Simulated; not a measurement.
# CsSb, a composed functional: a self-consistent calculation at fixed positions

Program: an electronic-structure code (development build), plane waves with its own PAW datasets. The cell is a known structure type with other elements put in, at an estimated volume. It was generated, and needn't be a real material.

## Input

Lengths are in Å, energies in eV and positions fractional. Keys for the starting density, mixing and convergence are left out.

```yaml
crystal:
  lattice:
    - [0.0, 3.2915, 3.2915]
    - [3.2915, 0.0, 3.2915]
    - [3.2915, 3.2915, 0.0]
  atoms:
    - { symbol: Cs, position: [0.0, 0.0, 0.0] }
    - { symbol: Sb, position: [0.5, 0.5, 0.5] }
kpoints:
  mp_grid: { grid: [3, 3, 3], shift: [0, 0, 0] }
magnetization:
  spin_polarized: false
scf:
  occupations: { method: gaussian, width: 0.0896 }
hamiltonian:
  pseudopotentials: { kind: paw }
  xc:
    exchange: pbe
    correlation: pbe
    exx: { coeff: 0.273, omega: 0.212 }
basis:
  ecutwfc: 420
```

## Result

The hybrid ran on the mesh above. Its free energy and density were then corrected to a 5×5×5 mesh, by adding the change that a PBE run showed between the two meshes.

- Free energy: -12163.0081 eV per cell, -6081.5040 eV per atom (its zero depends on the PAW datasets)
- Valence electrons: 24
- k-points at the start of the run: 4
- Spin: not polarised

Electrons near each atom are the smooth valence density's integral over a sphere (radii in Å: Cs 1.40, Sb 1.40). The spheres may overlap, only waves up to 11 Å⁻¹ are summed, and the values aren't ionic charges.

| Atom | Electrons |
|---|---|
| Cs 1 | 6.76 |
| Sb 2 | 13.09 |

Long-wave Fourier components of the smooth valence density, as its integral over the cell times exp(-iG·r), in electrons:

| h k l | d, Å | Re | Im |
|---|---|---|---|
| 0 0 1 | 3.801 | -6.16 | 0.00 |
| 0 1 0 | 3.801 | -6.16 | 0.00 |
| 1 0 0 | 3.801 | -6.16 | 0.00 |
| 1 1 1 | 3.801 | -6.16 | 0.00 |
| 0 1 1 | 3.292 | 13.1 | 0.00 |
| 1 0 1 | 3.292 | 13.1 | 0.00 |
| 1 1 0 | 3.292 | 13.1 | 0.00 |
| 0 1 -1 | 2.327 | 8.33 | 0.00 |
| 1 0 -1 | 2.327 | 8.33 | 0.00 |
| 1 1 2 | 2.327 | 8.33 | 0.00 |
| 1 2 1 | 2.327 | 8.33 | 0.00 |
| 1 -1 0 | 2.327 | 8.33 | 0.00 |
| 2 1 1 | 2.327 | 8.33 | 0.00 |
| 0 1 2 | 1.985 | -5.20 | 0.00 |

This state isn't known to be the ground state.
